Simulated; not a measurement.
# Ga6La2Pd4, revPBE: a self-consistent calculation at fixed positions

Program: an electronic-structure code (development build), plane waves with its own PAW datasets. The cell is strained, with displaced atoms. It was generated, and needn't be a real material.

## Input

Lengths are in Å, energies in eV and positions fractional. Keys for the starting density, mixing and convergence are left out.

```yaml
crystal:
  lattice:
    - [5.435465, 0.100398, 0.09724]
    - [-2.630785, 4.561381, -0.078304]
    - [0.152752, -0.053844, 8.702233]
  atoms:
    - { symbol: Ga, position: [0.49923, 0.007088, 0.255379] }
    - { symbol: Ga, position: [0.512967, 0.009257, 0.752789] }
    - { symbol: Ga, position: [0.499597, 0.492521, 0.245576] }
    - { symbol: Ga, position: [0.511634, 0.507607, 0.755339] }
    - { symbol: Ga, position: [0.00286, 0.499991, 0.251144] }
    - { symbol: Ga, position: [0.004728, 0.494054, 0.752434] }
    - { symbol: La, position: [0.016014, 0.015493, 0.000341] }
    - { symbol: La, position: [0.998095, 0.009067, 0.502942] }
    - { symbol: Pd, position: [0.315802, 0.657795, 0.002367] }
    - { symbol: Pd, position: [0.323003, 0.675077, 0.495379] }
    - { symbol: Pd, position: [0.668884, 0.3366, 0.995191] }
    - { symbol: Pd, position: [0.663039, 0.33579, 0.499452] }
kpoints:
  mp_grid: { grid: [4, 4, 2], shift: [0.5, 0.5, 0.0] }
magnetization:
  spin_polarized: false
scf:
  occupations: { method: methfessel_paxton, width: 0.0329 }
  lower_state_search: "off"
hamiltonian:
  pseudopotentials: { kind: paw }
  xc: revpbe
basis:
  ecutwfc: 420
```

## Result

- Free energy: -63157.7419 eV per cell, -5263.1452 eV per atom (its zero depends on the PAW datasets)
- Energy extrapolated to zero smearing: -63157.7419 eV per cell
- Valence electrons: 172
- k-points at the start of the run: 16
- Spin: not polarised

Electrons near each atom are the smooth valence density's integral over a sphere (radii in Å: Ga 1.40, La 1.40, Pd 1.40). The spheres may overlap, only waves up to 11 Å⁻¹ are summed, and the values aren't ionic charges.

| Atom | Electrons |
|---|---|
| Ga 1 | 12.21 |
| Ga 2 | 12.20 |
| Ga 3 | 12.20 |
| Ga 4 | 12.21 |
| Ga 5 | 12.16 |
| Ga 6 | 12.16 |
| La 7 | 8.21 |
| La 8 | 8.20 |
| Pd 9 | 17.45 |
| Pd 10 | 17.42 |
| Pd 11 | 17.48 |
| Pd 12 | 17.44 |

Long-wave Fourier components of the smooth valence density, as its integral over the cell times exp(-iG·r), in electrons:

| h k l | d, Å | Re | Im |
|---|---|---|---|
| 0 0 1 | 8.697 | 0.65 | -0.13 |
| 1 0 0 | 4.758 | -35.7 | -0.82 |
| 0 1 0 | 4.609 | -38.3 | -2.38 |
| 1 -1 0 | 4.603 | -39.3 | -1.36 |
| 0 0 2 | 4.349 | 6.87 | 2.82 |
| 1 0 1 | 4.217 | -1.88 | -0.45 |
| 1 -1 1 | 4.133 | 0.44 | 0.58 |
| 1 0 -1 | 4.132 | 3.11 | -0.92 |
| 0 1 -1 | 4.096 | -2.71 | -1.19 |
| 0 1 1 | 4.050 | -1.88 | -0.76 |
| 1 -1 -1 | 4.008 | 1.74 | 0.03 |
| 1 0 2 | 3.249 | 4.50 | -3.84 |
| 1 -1 2 | 3.221 | 2.32 | -3.14 |
| 0 1 -2 | 3.185 | 2.30 | 1.10 |

This state isn't known to be the ground state.
